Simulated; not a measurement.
# TmInNi4, r2SCAN: a self-consistent calculation at fixed positions

Program: an electronic-structure code (development build), plane waves with its own PAW datasets. The cell is strained, with displaced atoms. It was generated, and needn't be a real material.

## Input

Lengths are in Å, energies in eV and positions fractional. Keys for the starting density, mixing and convergence are left out.

```yaml
crystal:
  lattice:
    - [-0.000264, 3.513606, 3.408679]
    - [3.427466, -0.037986, 3.446401]
    - [3.450907, 3.57477, -0.061428]
  atoms:
    - { symbol: Tm, position: [0.756807, 0.779006, 0.743701] }
    - { symbol: In, position: [0.027095, 0.047465, 0.013961] }
    - { symbol: Ni, position: [0.430856, 0.364638, 0.349357] }
    - { symbol: Ni, position: [0.898347, 0.321519, 0.435536] }
    - { symbol: Ni, position: [0.401677, 0.383404, 0.846212] }
    - { symbol: Ni, position: [0.465449, 0.8055, 0.347871] }
kpoints:
  mp_grid: { grid: [5, 5, 5], shift: [0.0, 0.0, 0.5] }
magnetization:
  spin_polarized: false
scf:
  occupations: { method: fermi_dirac }
  lower_state_search: standard
hamiltonian:
  pseudopotentials: { kind: paw }
  xc: r2scan
basis:
  ecutwfc: 500
```

## Result

- Free energy: -41915.7767 eV per cell, -6985.9628 eV per atom (its zero depends on the PAW datasets)
- Energy extrapolated to zero smearing: -41915.5533 eV per cell
- Valence electrons: 108
- k-points at the start of the run: 63
- Spin: not polarised

Electrons near each atom are the smooth valence density's integral over a sphere (radii in Å: Tm 1.40, In 1.40, Ni 1.38). The spheres may overlap, only waves up to 11 Å⁻¹ are summed, and the values aren't ionic charges.

| Atom | Electrons |
|---|---|
| Tm 1 | 21.13 |
| In 2 | 11.67 |
| Ni 3 | 17.95 |
| Ni 4 | 17.96 |
| Ni 5 | 17.91 |
| Ni 6 | 17.93 |

Long-wave Fourier components of the smooth valence density, as its integral over the cell times exp(-iG·r), in electrons:

| h k l | d, Å | Re | Im |
|---|---|---|---|
| 0 0 1 | 4.080 | -14.6 | -0.97 |
| 0 1 0 | 4.044 | -10.6 | -6.01 |
| 1 0 0 | 3.988 | -19.0 | 7.12 |
| 1 1 1 | 3.987 | -16.2 | -0.59 |
| 1 0 1 | 3.562 | -7.61 | -1.58 |
| 1 1 0 | 3.457 | -0.89 | -0.59 |
| 0 1 1 | 3.439 | -1.44 | 1.59 |
| 0 1 -1 | 2.517 | 17.5 | 2.13 |
| 1 1 2 | 2.482 | 16.7 | -12.0 |
| 1 -1 0 | 2.466 | 25.8 | 12.3 |
| 2 1 1 | 2.447 | 18.1 | -6.23 |
| 1 0 -1 | 2.446 | 16.1 | -14.5 |
| 1 2 1 | 2.430 | 18.0 | -13.7 |
| 1 0 2 | 2.157 | 29.5 | -26.9 |

This state isn't known to be the ground state.
